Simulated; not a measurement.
# YBaFe2O4, r2SCAN +U: a self-consistent calculation at fixed positions

Program: an electronic-structure code (development build), plane waves with its own PAW datasets. The cell is a crystal's, with a point defect. It was generated, and needn't be a real material.

## Input

Lengths are in Å, energies in eV and positions fractional. Keys for the starting density, mixing and convergence are left out.

```yaml
crystal:
  lattice:
    - [4.06313, -0.016428, 0.007331]
    - [-0.016345, 3.989599, 0.063743]
    - [0.0141, 0.123223, 7.689265]
  atoms:
    - { symbol: "Y", position: [0.040722, 0.035874, 0.514434] }
    - { symbol: Ba, position: [0.005737, 0.955342, 0.98913] }
    - { symbol: Fe, position: [0.538621, 0.535742, 0.252445] }
    - { symbol: Fe, position: [0.530004, 0.53947, 0.700748] }
    - { symbol: O, position: [0.522733, 0.520925, 0.99198] }
    - { symbol: O, position: [0.434057, 0.020986, 0.27733] }
    - { symbol: O, position: [0.98107, 0.468521, 0.293698] }
    - { symbol: O, position: [0.007428, 0.47846, 0.701669] }
kpoints:
  mp_grid: { grid: [5, 5, 3], shift: [0.0, 0.5, 0.5] }
magnetization:
  spin_polarized: true
scf:
  occupations: { method: fermi_dirac }
hamiltonian:
  pseudopotentials: { kind: paw }
  xc: r2scan
  hubbard:
    projectors: all-electron-ortho-atomic
    sites: [{ species: Fe, l: d, u_eff: 4.12 }]
total_charge: -2
basis:
  ecutwfc: 500
```

## Result

- Free energy: -21050.9203 eV per cell, -2631.3650 eV per atom (its zero depends on the PAW datasets)
- Energy extrapolated to zero smearing: -21050.9062 eV per cell
- Valence electrons: 79
- k-points at the start of the run: 38
- Spin: collinear
- Total spin moment of the cell: about 6.7 μB

Electrons near each atom are the smooth valence density's integral over a sphere (radii in Å: Y 1.40, Ba 1.40, Fe 1.40, O 0.95). The spheres may overlap, only waves up to 11 Å⁻¹ are summed, and the values aren't ionic charges. The spin moments are the program's own, from other spheres that don't overlap.

| Atom | Electrons | Spin moment, μB |
|---|---|---|
| Y 1 | 8.94 | -0.03 |
| Ba 2 | 7.49 | -0.01 |
| Fe 3 | 16.05 | 3.18 |
| Fe 4 | 15.69 | 2.55 |
| O 5 | 5.73 | 0.06 |
| O 6 | 5.75 | 0.09 |
| O 7 | 5.78 | 0.10 |
| O 8 | 5.75 | -0.03 |

Long-wave Fourier components of the smooth valence density, as its integral over the cell times exp(-iG·r), in electrons:

| h k l | d, Å | Re | Im |
|---|---|---|---|
| 0 0 1 | 7.686 | -4.64 | -4.68 |
| 1 0 0 | 4.063 | -13.4 | 2.65 |
| 0 1 0 | 3.988 | -23.7 | 4.27 |
| 0 0 2 | 3.843 | -20.0 | -5.74 |
| 1 0 1 | 3.598 | -4.83 | 6.87 |
| 0 1 1 | 3.587 | -2.09 | -0.72 |
| 1 0 -1 | 3.586 | -4.10 | -3.62 |
| 0 1 -1 | 3.494 | 0.17 | 6.49 |
| 1 -1 0 | 2.858 | 22.0 | -1.83 |
| 1 1 0 | 2.834 | 18.4 | -15.4 |
| 0 1 2 | 2.813 | 27.1 | 4.00 |
| 1 0 2 | 2.797 | 20.2 | 0.12 |
| 1 0 -2 | 2.787 | 18.0 | -7.26 |
| 0 1 -2 | 2.724 | 23.4 | -8.99 |

A later search on this cell and these settings reached a state 1.7 meV per atom lower, so the state above isn't the ground state.
